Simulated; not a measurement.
# Ru2USi2, PBE +U: a self-consistent calculation at fixed positions

Program: an electronic-structure code (development build), plane waves with its own PAW datasets. The cell matches entry 1538774 of the Crystallography Open Database, at 1.001 times its volume per atom.

## Input

Lengths are in Å, energies in eV and positions fractional. Keys for the starting density, mixing and convergence are left out.

```yaml
crystal:
  lattice:
    - [-2.06238592, 2.06238592, 4.79189667]
    - [2.06238592, -2.06238592, 4.79189667]
    - [2.06238592, 2.06238592, -4.79189667]
  atoms:
    - { symbol: Ru, position: [0.75, 0.25, 0.5], spin: 2.0 }
    - { symbol: Ru, position: [0.25, 0.75, 0.5], spin: 2.0 }
    - { symbol: U, position: [0.0, 0.0, 0.0], spin: 2.0 }
    - { symbol: Si, position: [0.371, 0.371, 0.0], spin: 0.0 }
    - { symbol: Si, position: [0.629, 0.629, 0.0], spin: 0.0 }
kpoints:
  mp_grid: { grid: [5, 5, 6], shift: [0.5, 0.5, 0.0] }
magnetization:
  spin_polarized: true
scf:
  occupations: { method: fermi_dirac }
hamiltonian:
  pseudopotentials: { kind: paw }
  xc: pbe
  hubbard:
    projectors: all-electron-ortho-atomic
    sites:
      - { species: Ru, l: d, u_eff: 1.81 }
      - { species: U, l: f, u_eff: 5.21 }
basis:
  ecutwfc: 420
```

## Result

- Free energy: -27117.6605 eV per cell, -5423.5321 eV per atom (its zero depends on the PAW datasets)
- Energy extrapolated to zero smearing: -27117.6243 eV per cell
- Valence electrons: 54
- k-points at the start of the run: 48
- Spin: collinear
- Total spin moment of the cell: about 2.8 μB

Electrons near each atom are the smooth valence density's integral over a sphere (radii in Å: Ru 1.40, U 1.40, Si 1.40). The spheres may overlap, only waves up to 11 Å⁻¹ are summed, and the values aren't ionic charges. The spin moments are the program's own, from other spheres that don't overlap.

| Atom | Electrons | Spin moment, μB |
|---|---|---|
| Ru 1 | 15.61 | -0.09 |
| Ru 2 | 15.61 | -0.09 |
| U 3 | 10.92 | 2.65 |
| Si 4 | 4.08 | 0.00 |
| Si 5 | 4.08 | 0.00 |

Long-wave Fourier components of the smooth valence density, as the integral over the cell of the density times exp(-iG·r), in electrons:

| h k l | d, Å | Re | Im |
|---|---|---|---|
| 1 1 -1 | 4.792 | -16.9 | 0.00 |
| 0 1 0 | 3.789 | 5.09 | 0.00 |
| 0 1 -1 | 3.789 | 5.09 | 0.00 |
| 1 0 0 | 3.789 | 5.09 | 0.00 |
| 1 0 -1 | 3.789 | 5.09 | 0.00 |
| 0 0 1 | 2.917 | -11.6 | 0.00 |
| 1 -1 0 | 2.917 | -11.6 | 0.00 |
| 1 2 -2 | 2.526 | 4.93 | 0.00 |
| 1 2 -1 | 2.526 | 4.93 | 0.00 |
| 2 1 -2 | 2.526 | 4.93 | 0.00 |
| 2 1 -1 | 2.526 | 4.93 | 0.00 |
| 0 2 -1 | 2.491 | 19.7 | 0.00 |
| 1 1 0 | 2.491 | 19.7 | 0.00 |
| 1 1 -2 | 2.491 | 19.7 | 0.00 |

This state isn't known to be the ground state. An open f shell has many self-consistent states, and a run often ends in a higher one.
